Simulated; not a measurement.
# Zr2O8Ge2, r2SCAN with spin-orbit coupling: a self-consistent calculation at fixed positions

Program: an electronic-structure code (development build), plane waves with its own PAW datasets. The cell is strained, with displaced atoms. It was generated, and needn't be a real material.

## Input

Lengths are in Å, energies in eV and positions fractional. Keys for the starting density, mixing and convergence are left out.

```yaml
crystal:
  lattice:
    - [0.055217, 4.78405, 0.006069]
    - [4.762172, 0.055217, -0.091221]
    - [2.507583, 2.413054, -5.113482]
  atoms:
    - { symbol: Zr, position: [0.537592, 0.488826, 0.999644] }
    - { symbol: Zr, position: [0.252385, 0.754502, 0.513662] }
    - { symbol: O, position: [0.225825, 0.313344, 0.873216] }
    - { symbol: O, position: [0.134196, 0.131634, 0.346526] }
    - { symbol: O, position: [0.95155, 0.825811, 0.839518] }
    - { symbol: O, position: [0.553405, 0.545576, 0.312109] }
    - { symbol: O, position: [0.525837, 0.915197, 0.614282] }
    - { symbol: O, position: [0.688743, 0.134405, 0.165028] }
    - { symbol: O, position: [0.90279, 0.426489, 0.632007] }
    - { symbol: O, position: [0.195651, 0.723666, 0.161367] }
    - { symbol: Ge, position: [0.036284, 0.998478, 0.995777] }
    - { symbol: Ge, position: [0.725405, 0.29802, 0.499509] }
kpoints:
  mp_grid: { grid: [4, 4, 4], shift: [0.0, 0.5, 0.5] }
magnetization:
  noncollinear: true
  spin_orbit: true
scf:
  occupations: { method: fermi_dirac, width: 0.0416 }
hamiltonian:
  pseudopotentials: { kind: paw_fr }
  xc: r2scan
basis:
  ecutwfc: 500
```

## Result

- Free energy: -21535.2232 eV per cell, -1794.6019 eV per atom (its zero depends on the PAW datasets)
- Energy extrapolated to zero smearing: -21535.2232 eV per cell
- Valence electrons: 100
- k-points at the start of the run: 32
- Spin: spinor wavefunctions, with every site's spin moment under 0.01 μB

Electrons near each atom are the smooth valence density's integral over a sphere (radii in Å: Zr 1.40, O 0.95, Ge 1.40). The spheres may overlap, only waves up to 11 Å⁻¹ are summed, and the values aren't ionic charges.

| Atom | Electrons |
|---|---|
| Zr 1 | 10.49 |
| Zr 2 | 10.98 |
| O 3 | 6.16 |
| O 4 | 5.88 |
| O 5 | 5.98 |
| O 6 | 5.97 |
| O 7 | 5.91 |
| O 8 | 5.94 |
| O 9 | 5.98 |
| O 10 | 5.96 |
| Ge 11 | 16.63 |
| Ge 12 | 14.76 |

Long-wave Fourier components of the smooth valence density, as the integral over the cell of the density times exp(-iG·r), in electrons:

| h k l | d, Å | Re | Im |
|---|---|---|---|
| 0 0 1 | 5.068 | -0.56 | -1.76 |
| 0 1 1 | 4.373 | 4.92 | 3.06 |
| 1 0 0 | 4.331 | 4.60 | 0.12 |
| 1 0 1 | 4.320 | 7.67 | -0.81 |
| 0 1 0 | 4.245 | 1.55 | -4.02 |
| 1 1 1 | 3.413 | 2.71 | -1.88 |
| 1 -1 0 | 3.335 | -0.18 | -6.91 |
| 1 1 2 | 2.865 | 24.4 | -6.68 |
| 1 -1 -1 | 2.824 | 28.9 | -0.28 |
| 0 1 2 | 2.807 | 6.93 | -6.21 |
| 1 1 0 | 2.798 | 27.9 | -5.34 |
| 1 0 -1 | 2.764 | 9.63 | -13.3 |
| 1 0 2 | 2.755 | 8.82 | 7.71 |
| 1 -1 1 | 2.749 | 28.2 | -1.61 |

This state isn't known to be the ground state.
